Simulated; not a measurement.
# O6PtNa2H6, PBE: a self-consistent calculation at fixed positions

Program: an electronic-structure code (development build), plane waves with its own PAW datasets. The cell is a slab in vacuum. It was generated, and needn't be a real material.

## Input

Lengths are in Å, energies in eV and positions fractional. Keys for the starting density, mixing and convergence are left out.

```yaml
crystal:
  lattice:
    - [5.850958, 0.0, 0.0]
    - [-2.926076, 5.064533, 0.0]
    - [0.0, 0.0, 21.18953769]
  atoms:
    - { symbol: O, position: [0.273978, 0.293375, 0.47353856] }
    - { symbol: O, position: [0.710679, 0.979943, 0.47439003] }
    - { symbol: O, position: [0.023547, 0.726745, 0.47582532] }
    - { symbol: O, position: [0.722208, 0.704785, 0.58424149] }
    - { symbol: O, position: [0.294156, 0.019804, 0.58401222] }
    - { symbol: O, position: [0.97283, 0.265612, 0.58459307] }
    - { symbol: Pt, position: [0.999724, 0.002406, 0.41648767] }
    - { symbol: Na, position: [0.672805, 0.340459, 0.41540693] }
    - { symbol: Na, position: [0.334202, 0.669193, 0.41624186] }
    - { symbol: H, position: [0.197206, 0.348717, 0.5071906] }
    - { symbol: H, position: [0.655057, 0.855662, 0.50730819] }
    - { symbol: H, position: [0.150596, 0.80258, 0.5069046] }
    - { symbol: H, position: [0.810578, 0.659183, 0.55021068] }
    - { symbol: H, position: [0.348471, 0.151208, 0.55014805] }
    - { symbol: H, position: [0.845225, 0.197561, 0.55014391] }
kpoints:
  mp_grid: { grid: [4, 4, 1], shift: [0.0, 0.0, 0.0] }
magnetization:
  spin_polarized: false
scf:
  occupations: { method: fermi_dirac }
hamiltonian:
  pseudopotentials: { kind: paw }
  xc: pbe
basis:
  ecutwfc: 420
```

## Result

- Free energy: -18983.7122 eV per cell, -1265.5808 eV per atom (its zero depends on the PAW datasets)
- Energy extrapolated to zero smearing: -18983.4444 eV per cell
- Valence electrons: 78
- k-points at the start of the run: 10
- Spin: not polarised

Electrons near each atom are the smooth valence density's integral over a sphere (radii in Å: O 0.95, Pt 1.40, Na 1.40, H 0.66). The spheres may overlap, only waves up to 11 Å⁻¹ are summed, and the values aren't ionic charges.

| Atom | Electrons |
|---|---|
| O 1 | 5.78 |
| O 2 | 5.82 |
| O 3 | 5.83 |
| O 4 | 5.49 |
| O 5 | 5.51 |
| O 6 | 5.51 |
| Pt 7 | 16.91 |
| Na 8 | 8.18 |
| Na 9 | 8.32 |
| H 10 | 1.01 |
| H 11 | 1.12 |
| H 12 | 1.17 |
| H 13 | 0.99 |
| H 14 | 1.03 |
| H 15 | 1.05 |

Long-wave Fourier components of the smooth valence density, as its integral over the cell times exp(-iG·r), in electrons:

| h k l | d, Å | Re | Im |
|---|---|---|---|
| 0 0 1 | 21.189 | -69.6 | -10.3 |
| 0 0 2 | 10.595 | 47.4 | 17.9 |
| 0 0 3 | 7.063 | -18.6 | -21.1 |
| 0 0 4 | 5.297 | -8.14 | 19.9 |
| 1 -1 0 | 5.067 | 13.8 | 0.36 |
| 1 0 0 | 5.066 | 14.1 | 0.29 |
| 0 1 0 | 5.064 | 14.0 | 0.03 |
| 1 -1 1 | 4.928 | -11.4 | -2.85 |
| 1 -1 -1 | 4.928 | -13.0 | 1.96 |
| 1 0 1 | 4.927 | -13.2 | -2.63 |
| 1 0 -1 | 4.927 | -11.7 | 2.46 |
| 0 1 1 | 4.926 | -11.7 | -2.37 |
| 0 1 -1 | 4.926 | -13.0 | 1.96 |
| 1 -1 2 | 4.571 | 6.62 | 4.66 |

This state isn't known to be the ground state.
